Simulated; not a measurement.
# F6MgPd, PBE with spin-orbit coupling: a self-consistent calculation at fixed positions

Program: an electronic-structure code (development build), plane waves with its own PAW datasets. The cell is strained, with displaced atoms. It was generated, and needn't be a real material.

## Input

Lengths are in Å, energies in eV and positions fractional. Keys for the starting density, mixing and convergence are left out.

```yaml
crystal:
  lattice:
    - [2.401483, 4.230455, 0.041099]
    - [-2.426455, 4.244873, 0.067691]
    - [-0.015669, -2.768438, 4.33592]
  atoms:
    - { symbol: F, position: [0.244988, 0.617955, 0.782561] }
    - { symbol: F, position: [0.90765, 0.256528, 0.764628] }
    - { symbol: F, position: [0.639067, 0.902346, 0.774594] }
    - { symbol: F, position: [0.775101, 0.368319, 0.238756] }
    - { symbol: F, position: [0.092572, 0.787421, 0.24316] }
    - { symbol: F, position: [0.370545, 0.095035, 0.22284] }
    - { symbol: Mg, position: [0.484737, 0.517397, 0.509964] }
    - { symbol: Pd, position: [0.010762, 0.991128, 0.996109], spin: 1, spin_axis: [-0.00305, -0.53815, 0.84285] }
kpoints:
  mp_grid: { grid: [5, 5, 4], shift: [0.5, 0.5, 0.5] }
magnetization:
  noncollinear: true
  spin_orbit: true
scf:
  occupations: { method: cold, width: 0.0143 }
hamiltonian:
  pseudopotentials: { kind: paw_fr }
  xc: pbe
basis:
  ecutwfc: 420
```

## Result

- Free energy: -13747.3895 eV per cell, -1718.4237 eV per atom (its zero depends on the PAW datasets)
- Energy extrapolated to zero smearing: -13747.3895 eV per cell
- Valence electrons: 70
- k-points at the start of the run: 100
- Spin: spinor wavefunctions, with every site's spin moment under 0.01 μB

Electrons near each atom are the smooth valence density's integral over a sphere (radii in Å: F 0.96, Mg 1.40, Pd 1.40). The spheres may overlap, only waves up to 11 Å⁻¹ are summed, and the values aren't ionic charges.

| Atom | Electrons |
|---|---|
| F 1 | 6.85 |
| F 2 | 6.76 |
| F 3 | 6.82 |
| F 4 | 6.78 |
| F 5 | 6.85 |
| F 6 | 6.81 |
| Mg 7 | 9.62 |
| Pd 8 | 19.69 |

Long-wave Fourier components of the smooth valence density, as its integral over the cell times exp(-iG·r), in electrons:

| h k l | d, Å | Re | Im |
|---|---|---|---|
| 0 0 1 | 4.371 | 10.6 | 0.74 |
| 0 1 0 | 4.030 | 8.27 | 1.10 |
| 1 1 -1 | 4.001 | 8.03 | 0.62 |
| 1 0 0 | 3.990 | 8.87 | -1.43 |
| 1 1 0 | 3.601 | 23.6 | -1.22 |
| 1 0 -1 | 3.522 | 22.9 | -0.15 |
| 0 1 -1 | 3.504 | 23.6 | 2.13 |
| 0 1 1 | 2.614 | 14.2 | -1.83 |
| 1 0 1 | 2.585 | 13.1 | -1.20 |
| 1 1 -2 | 2.561 | 15.1 | -0.06 |
| 1 2 -1 | 2.444 | 1.95 | 1.52 |
| 2 1 -1 | 2.432 | 1.65 | 0.73 |
| 1 -1 0 | 2.414 | 2.74 | 0.40 |
| 1 1 1 | 2.256 | 0.13 | -0.01 |

This state isn't known to be the ground state.
